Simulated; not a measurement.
# Ba2CuF6Mg, PBE: a self-consistent calculation at fixed positions

Program: an electronic-structure code (development build), plane waves with its own PAW datasets. The cell is a known structure type with other elements put in, at an estimated volume. It was generated, and needn't be a real material.

## Input

Lengths are in Å, energies in eV and positions fractional. Keys for the starting density, mixing and convergence are left out.

```yaml
crystal:
  lattice:
    - [0.0, 4.19973, 4.19973]
    - [4.19973, 0.0, 4.19973]
    - [4.19973, 4.19973, 0.0]
  atoms:
    - { symbol: Ba, position: [0.25, 0.25, 0.25] }
    - { symbol: Ba, position: [0.75, 0.75, 0.75] }
    - { symbol: Cu, position: [0.0, 0.0, 0.0] }
    - { symbol: F, position: [0.7575, 0.2425, 0.2425] }
    - { symbol: F, position: [0.2425, 0.7575, 0.2425] }
    - { symbol: F, position: [0.2425, 0.7575, 0.7575] }
    - { symbol: F, position: [0.7575, 0.2425, 0.7575] }
    - { symbol: F, position: [0.2425, 0.2425, 0.7575] }
    - { symbol: F, position: [0.7575, 0.7575, 0.2425] }
    - { symbol: Mg, position: [0.5, 0.5, 0.5] }
kpoints:
  mp_grid: { grid: [4, 4, 4], shift: [0.0, 0.0, 0.0] }
magnetization:
  spin_polarized: false
scf:
  occupations: { method: fermi_dirac }
  lower_state_search: "off"
hamiltonian:
  pseudopotentials: { kind: paw }
  xc: pbe
basis:
  ecutwfc: 420
```

## Result

- Free energy: -25308.4977 eV per cell, -2530.8498 eV per atom (its zero depends on the PAW datasets)
- Energy extrapolated to zero smearing: -25308.4608 eV per cell
- Valence electrons: 91
- k-points at the start of the run: 8
- Spin: not polarised

Electrons near each atom are the smooth valence density's integral over a sphere (radii in Å: Ba 1.40, Cu 1.40, F 0.96, Mg 1.40). The spheres may overlap, only waves up to 11 Å⁻¹ are summed, and the values aren't ionic charges.

| Atom | Electrons |
|---|---|
| Ba 1 | 7.37 |
| Ba 2 | 7.37 |
| Cu 3 | 19.03 |
| F 4 | 6.71 |
| F 5 | 6.71 |
| F 6 | 6.71 |
| F 7 | 6.71 |
| F 8 | 6.71 |
| F 9 | 6.71 |
| Mg 10 | 9.23 |

Long-wave Fourier components of the smooth valence density, as its integral over the cell times exp(-iG·r), in electrons:

| h k l | d, Å | Re | Im |
|---|---|---|---|
| 0 0 1 | 4.849 | 10.4 | 0.00 |
| 0 1 0 | 4.849 | 10.4 | 0.00 |
| 1 0 0 | 4.849 | 10.4 | 0.00 |
| 1 1 1 | 4.849 | 10.4 | 0.00 |
| 0 1 1 | 4.200 | 26.0 | 0.00 |
| 1 0 1 | 4.200 | 26.0 | 0.00 |
| 1 1 0 | 4.200 | 26.0 | 0.00 |
| 0 1 -1 | 2.970 | 17.5 | 0.00 |
| 1 0 -1 | 2.970 | 17.5 | 0.00 |
| 1 1 2 | 2.970 | 17.5 | 0.00 |
| 1 -1 0 | 2.970 | 17.5 | 0.00 |
| 1 2 1 | 2.970 | 17.5 | 0.00 |
| 2 1 1 | 2.970 | 17.5 | 0.00 |
| 1 1 -1 | 2.533 | 6.49 | 0.00 |

This state isn't known to be the ground state.
